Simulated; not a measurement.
# Cd, r2SCAN: a self-consistent calculation at fixed positions

Program: an electronic-structure code (development build), plane waves with its own PAW datasets. The system is an isolated atom, molecule or cluster in a periodic box.

## Input

Lengths are in Å, energies in eV and positions fractional. Keys for the starting density, mixing and convergence are left out.

```yaml
crystal:
  lattice:
    - [8.435213, 0.0, 0.0]
    - [0.0, 8.597831, 0.0]
    - [0.0, 0.0, 9.580881]
  atoms:
    - { symbol: Cd, position: [0.910439, 0.394127, 0.369458] }
kpoints:
  mp_grid: { grid: [1, 1, 1], shift: [0.0, 0.0, 0.0] }
magnetization:
  spin_polarized: false
scf:
  occupations: { method: cold, width: 0.1308 }
  lower_state_search: "off"
hamiltonian:
  pseudopotentials: { kind: paw }
  xc: r2scan
basis:
  ecutwfc: 500
```

## Result

- Free energy: -8267.1222 eV per cell, -8267.1222 eV per atom (its zero depends on the PAW datasets)
- Energy extrapolated to zero smearing: -8267.1222 eV per cell
- Valence electrons: 20
- k-points at the start of the run: 1
- Spin: not polarised

Electrons near each atom are the smooth valence density's integral over a sphere (radii in Å: Cd 1.40). The spheres may overlap, only waves up to 11 Å⁻¹ are summed, and the values aren't ionic charges.

| Atom | Electrons |
|---|---|
| Cd 1 | 18.60 |

Long-wave Fourier components of the smooth valence density, as its integral over the cell times exp(-iG·r), in electrons:

| h k l | d, Å | Re | Im |
|---|---|---|---|
| 0 0 1 | 9.581 | -13.0 | -14.0 |
| 0 1 0 | 8.598 | -14.9 | -11.7 |
| 1 0 0 | 8.435 | 15.9 | 10.1 |
| 0 1 1 | 6.399 | 1.54 | 18.0 |
| 0 1 -1 | 6.399 | 17.9 | -2.79 |
| 1 0 1 | 6.331 | -3.37 | -17.7 |
| 1 0 -1 | 6.331 | -17.5 | 4.60 |
| 1 1 0 | 6.021 | -6.01 | -16.8 |
| 1 -1 0 | 6.021 | -17.8 | 1.83 |
| 1 1 1 | 5.098 | -7.88 | 15.2 |
| 1 1 -1 | 5.098 | 15.7 | 6.80 |
| 1 -1 1 | 5.098 | 12.9 | 11.3 |
| 1 -1 -1 | 5.098 | 10.4 | -13.7 |
| 0 0 2 | 4.790 | -1.17 | 16.8 |

This state isn't known to be the ground state.
